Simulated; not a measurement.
# W4Te8, PBE: a self-consistent calculation at fixed positions

Program: an electronic-structure code (development build), plane waves with its own PAW datasets. The cell is strained, with displaced atoms. It was generated, and needn't be a real material.

## Input

Lengths are in Å, energies in eV and positions fractional. Keys for the starting density, mixing and convergence are left out.

```yaml
crystal:
  lattice:
    - [6.108338, -0.10251, 0.11805]
    - [-0.057048, 3.353489, 0.027616]
    - [0.2644, 0.111143, 13.552783]
  atoms:
    - { symbol: W, position: [0.523995, 0.961189, 0.991872] }
    - { symbol: W, position: [0.436996, 0.471369, 0.486214] }
    - { symbol: W, position: [0.930262, 0.48818, 0.00815] }
    - { symbol: W, position: [0.102061, 0.00896, 0.487948] }
    - { symbol: Te, position: [0.305004, 0.525291, 0.090368] }
    - { symbol: Te, position: [0.703298, 0.009458, 0.594166] }
    - { symbol: Te, position: [0.333293, 0.015209, 0.337276] }
    - { symbol: Te, position: [0.640505, 0.488216, 0.842295] }
    - { symbol: Te, position: [0.864301, 0.484959, 0.386815] }
    - { symbol: Te, position: [0.150286, 0.981378, 0.890882] }
    - { symbol: Te, position: [0.803068, 0.019893, 0.139899] }
    - { symbol: Te, position: [0.184762, 0.527785, 0.641733] }
kpoints:
  mp_grid: { grid: [3, 5, 2], shift: [0.0, 0.5, 0.5] }
magnetization:
  spin_polarized: false
scf:
  occupations: { method: fermi_dirac }
  lower_state_search: "off"
hamiltonian:
  pseudopotentials: { kind: paw }
  xc: pbe
basis:
  ecutwfc: 420
```

## Result

- Free energy: -97375.1477 eV per cell, -8114.5956 eV per atom (its zero depends on the PAW datasets)
- Energy extrapolated to zero smearing: -97375.0721 eV per cell
- Valence electrons: 184
- k-points at the start of the run: 15
- Spin: not polarised

Electrons near each atom are the smooth valence density's integral over a sphere (radii in Å: W 1.40, Te 1.40). The spheres may overlap, only waves up to 11 Å⁻¹ are summed, and the values aren't ionic charges.

| Atom | Electrons |
|---|---|
| W 1 | 12.89 |
| W 2 | 12.74 |
| W 3 | 12.82 |
| W 4 | 12.98 |
| Te 5 | 14.61 |
| Te 6 | 14.23 |
| Te 7 | 14.39 |
| Te 8 | 14.20 |
| Te 9 | 14.31 |
| Te 10 | 14.36 |
| Te 11 | 14.42 |
| Te 12 | 14.30 |

Long-wave Fourier components of the smooth valence density, as its integral over the cell times exp(-iG·r), in electrons:

| h k l | d, Å | Re | Im |
|---|---|---|---|
| 0 0 1 | 13.544 | 1.06 | -2.34 |
| 0 0 2 | 6.772 | 46.8 | 3.69 |
| 1 0 0 | 6.102 | 0.45 | -6.29 |
| 1 0 1 | 5.647 | -3.00 | 6.01 |
| 1 0 -1 | 5.484 | -2.04 | 9.93 |
| 1 0 2 | 4.624 | 5.76 | -5.62 |
| 0 0 3 | 4.514 | 2.43 | -3.90 |
| 1 0 -2 | 4.447 | -2.47 | -2.37 |
| 1 0 3 | 3.699 | 3.11 | -12.5 |
| 1 0 -3 | 3.563 | 2.95 | -7.44 |
| 0 0 4 | 3.386 | -33.4 | -10.7 |
| 0 1 0 | 3.352 | 0.08 | -0.55 |
| 0 1 1 | 3.267 | -2.86 | -2.62 |
| 0 1 -1 | 3.240 | 3.08 | 12.5 |

This state isn't known to be the ground state.
